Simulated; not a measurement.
# Ca2Cu2Sn2H2, PBE: a self-consistent calculation at fixed positions

Program: an electronic-structure code (development build), plane waves with its own PAW datasets. The cell is a known structure type with other elements put in, then strained and with its atoms displaced. It was generated, and needn't be a real material.

## Input

Lengths are in Å, energies in eV and positions fractional. Keys for the starting density, mixing and convergence are left out.

```yaml
crystal:
  lattice:
    - [4.153979, -0.089726, 0.027453]
    - [-0.089726, 4.109015, 0.015298]
    - [0.053243, 0.029668, 8.007496]
  atoms:
    - { symbol: Ca, position: [0.364273, 0.265626, 0.146577] }
    - { symbol: Ca, position: [0.757101, 0.749243, 0.846224] }
    - { symbol: Cu, position: [0.754229, 0.266276, 0.475958] }
    - { symbol: Cu, position: [0.251301, 0.729512, 0.456288] }
    - { symbol: Sn, position: [0.333068, 0.273268, 0.663602] }
    - { symbol: Sn, position: [0.766801, 0.750527, 0.318784] }
    - { symbol: H, position: [0.715584, 0.204413, 0.010504] }
    - { symbol: H, position: [0.334001, 0.801596, 0.965397] }
kpoints:
  mp_grid: { grid: [4, 5, 3], shift: [0.5, 0.0, 0.0] }
magnetization:
  spin_polarized: false
scf:
  occupations: { method: fermi_dirac }
  lower_state_search: "off"
hamiltonian:
  pseudopotentials: { kind: paw }
  xc: pbe
basis:
  ecutwfc: 420
```

## Result

- Free energy: -28964.6637 eV per cell, -3620.5830 eV per atom (its zero depends on the PAW datasets)
- Energy extrapolated to zero smearing: -28964.6311 eV per cell
- Valence electrons: 88
- k-points at the start of the run: 30
- Spin: not polarised

Electrons near each atom are the smooth valence density's integral over a sphere (radii in Å: Ca 1.40, Cu 1.40, Sn 1.40, H 0.66). The spheres may overlap, only waves up to 11 Å⁻¹ are summed, and the values aren't ionic charges.

| Atom | Electrons |
|---|---|
| Ca 1 | 8.61 |
| Ca 2 | 8.51 |
| Cu 3 | 18.94 |
| Cu 4 | 18.87 |
| Sn 5 | 12.44 |
| Sn 6 | 12.69 |
| H 7 | 0.68 |
| H 8 | 0.64 |

Long-wave Fourier components of the smooth valence density, as its integral over the cell times exp(-iG·r), in electrons:

| h k l | d, Å | Re | Im |
|---|---|---|---|
| 0 0 1 | 8.007 | -35.0 | -7.98 |
| 1 0 0 | 4.151 | -8.78 | 3.16 |
| 0 1 0 | 4.106 | -5.39 | 0.08 |
| 0 0 2 | 4.003 | 15.4 | 12.1 |
| 1 0 1 | 3.705 | 3.39 | -0.66 |
| 0 1 1 | 3.665 | 12.2 | 1.17 |
| 1 0 -1 | 3.665 | -6.04 | 2.13 |
| 0 1 -1 | 3.642 | -3.43 | 0.95 |
| 1 -1 0 | 2.985 | -4.71 | -6.25 |
| 1 0 2 | 2.901 | -15.5 | 6.63 |
| 0 1 2 | 2.878 | -28.5 | -3.30 |
| 1 0 -2 | 2.862 | 19.1 | -8.71 |
| 1 1 0 | 2.858 | 6.50 | 9.53 |
| 0 1 -2 | 2.855 | 24.6 | -3.67 |

This state isn't known to be the ground state.
